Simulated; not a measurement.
# Ba2Cs2Cd2, PBE: a self-consistent calculation at fixed positions

Program: an electronic-structure code (development build), plane waves with its own PAW datasets. The cell is a known structure type with other elements put in, at an estimated volume. It was generated, and needn't be a real material.

## Input

Lengths are in Å, energies in eV and positions fractional. Keys for the starting density, mixing and convergence are left out.

```yaml
crystal:
  lattice:
    - [5.30822, 0.0, 0.0]
    - [-2.65411, 4.597059, 0.0]
    - [0.0, 0.0, 10.616441]
  atoms:
    - { symbol: Ba, position: [0.0, 0.0, 0.0] }
    - { symbol: Ba, position: [0.0, 0.0, 0.5] }
    - { symbol: Cs, position: [0.3333, 0.6667, 0.75] }
    - { symbol: Cs, position: [0.6666, 0.3333, 0.25] }
    - { symbol: Cd, position: [0.3333, 0.6667, 0.25] }
    - { symbol: Cd, position: [0.6666, 0.3333, 0.75] }
kpoints:
  mp_grid: { grid: [4, 4, 2], shift: [0.0, 0.0, 0.5] }
magnetization:
  spin_polarized: false
scf:
  occupations: { method: cold, width: 0.0354 }
  lower_state_search: "off"
hamiltonian:
  pseudopotentials: { kind: paw }
  xc: pbe
basis:
  ecutwfc: 420
```

## Result

- Free energy: -39747.3469 eV per cell, -6624.5578 eV per atom (its zero depends on the PAW datasets)
- Energy extrapolated to zero smearing: -39747.3466 eV per cell
- Valence electrons: 78
- k-points at the start of the run: 7
- Spin: not polarised

Electrons near each atom are the smooth valence density's integral over a sphere (radii in Å: Ba 1.40, Cs 1.40, Cd 1.40). The spheres may overlap, only waves up to 11 Å⁻¹ are summed, and the values aren't ionic charges.

| Atom | Electrons |
|---|---|
| Ba 1 | 7.32 |
| Ba 2 | 7.32 |
| Cs 3 | 6.76 |
| Cs 4 | 6.76 |
| Cd 5 | 18.77 |
| Cd 6 | 18.77 |

Long-wave Fourier components of the smooth valence density, as its integral over the cell times exp(-iG·r), in electrons:

| h k l | d, Å | Re | Im |
|---|---|---|---|
| 0 0 2 | 5.308 | -33.5 | 0.00 |
| 0 1 0 | 4.597 | -10.3 | 0.00 |
| 1 0 0 | 4.597 | -10.3 | -0.01 |
| 1 -1 0 | 4.597 | -10.3 | -0.01 |
| 0 1 1 | 4.218 | 19.6 | 0.00 |
| 0 1 -1 | 4.218 | -19.6 | 0.00 |
| 1 0 1 | 4.218 | -19.6 | -0.01 |
| 1 0 -1 | 4.218 | 19.6 | 0.01 |
| 1 -1 1 | 4.218 | 19.6 | 0.01 |
| 1 -1 -1 | 4.218 | -19.6 | -0.01 |
| 0 1 2 | 3.475 | 27.0 | 0.00 |
| 0 1 -2 | 3.475 | 27.0 | 0.00 |
| 1 0 2 | 3.475 | 27.0 | 0.01 |
| 1 0 -2 | 3.475 | 27.0 | 0.01 |

This state isn't known to be the ground state.
